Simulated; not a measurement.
# Nd2Ni10, PBE: a self-consistent calculation at fixed positions

Program: an electronic-structure code (development build), plane waves with its own PAW datasets. The cell is strained, with displaced atoms. It was generated, and needn't be a real material.

## Input

Lengths are in Å, energies in eV and positions fractional. Keys for the starting density, mixing and convergence are left out.

```yaml
crystal:
  lattice:
    - [2.494875, 4.225688, 0.010481]
    - [-2.462449, 4.206967, -0.006401]
    - [0.027088, 0.00378, 7.923132]
  atoms:
    - { symbol: Nd, position: [0.004385, 0.953328, 0.998754] }
    - { symbol: Nd, position: [0.968842, 0.021919, 0.495752] }
    - { symbol: Ni, position: [0.342737, 0.323315, 0.004336] }
    - { symbol: Ni, position: [0.34008, 0.33611, 0.502378] }
    - { symbol: Ni, position: [0.69753, 0.668389, 0.985548] }
    - { symbol: Ni, position: [0.672231, 0.651133, 0.49937] }
    - { symbol: Ni, position: [0.49596, 0.51106, 0.252483] }
    - { symbol: Ni, position: [0.503299, 0.533482, 0.758048] }
    - { symbol: Ni, position: [0.510538, 0.995916, 0.252486] }
    - { symbol: Ni, position: [0.504465, 0.007854, 0.750471] }
    - { symbol: Ni, position: [0.979631, 0.50882, 0.231448] }
    - { symbol: Ni, position: [0.997069, 0.480515, 0.751606] }
kpoints:
  mp_grid: { grid: [4, 4, 3], shift: [0.5, 0.0, 0.5] }
magnetization:
  spin_polarized: false
scf:
  occupations: { method: fermi_dirac }
  lower_state_search: "off"
hamiltonian:
  pseudopotentials: { kind: paw }
  xc: pbe
basis:
  ecutwfc: 420
```

## Result

- Free energy: -73059.2760 eV per cell, -6088.2730 eV per atom (its zero depends on the PAW datasets)
- Energy extrapolated to zero smearing: -73058.5696 eV per cell
- Valence electrons: 208
- k-points at the start of the run: 24
- Spin: not polarised

Electrons near each atom are the smooth valence density's integral over a sphere (radii in Å: Nd 1.40, Ni 1.38). The spheres may overlap, only waves up to 11 Å⁻¹ are summed, and the values aren't ionic charges.

| Atom | Electrons |
|---|---|
| Nd 1 | 11.72 |
| Nd 2 | 11.64 |
| Ni 3 | 17.92 |
| Ni 4 | 17.85 |
| Ni 5 | 18.11 |
| Ni 6 | 17.93 |
| Ni 7 | 17.91 |
| Ni 8 | 17.96 |
| Ni 9 | 17.90 |
| Ni 10 | 17.93 |
| Ni 11 | 17.93 |
| Ni 12 | 17.96 |

Long-wave Fourier components of the smooth valence density, as the integral over the cell of the density times exp(-iG·r), in electrons:

| h k l | d, Å | Re | Im |
|---|---|---|---|
| 0 0 1 | 7.923 | 2.49 | 1.15 |
| 1 0 0 | 4.288 | -42.0 | 7.58 |
| 0 1 0 | 4.259 | -44.1 | 3.27 |
| 1 1 0 | 4.216 | -45.0 | -0.91 |
| 0 0 2 | 3.962 | -12.6 | 1.56 |
| 1 0 1 | 3.781 | 3.89 | -0.87 |
| 1 0 -1 | 3.761 | 3.55 | -0.36 |
| 0 1 -1 | 3.760 | -0.73 | 4.48 |
| 0 1 1 | 3.743 | -0.06 | 3.60 |
| 1 1 1 | 3.724 | -1.22 | 1.94 |
| 1 1 -1 | 3.721 | -9.88 | 4.51 |
| 1 0 2 | 2.919 | 11.5 | -5.12 |
| 0 1 -2 | 2.909 | 14.3 | -3.92 |
| 1 0 -2 | 2.901 | 17.5 | 4.63 |

This state isn't known to be the ground state. Spin polarisation was switched off, and a magnetic state may lie much lower.
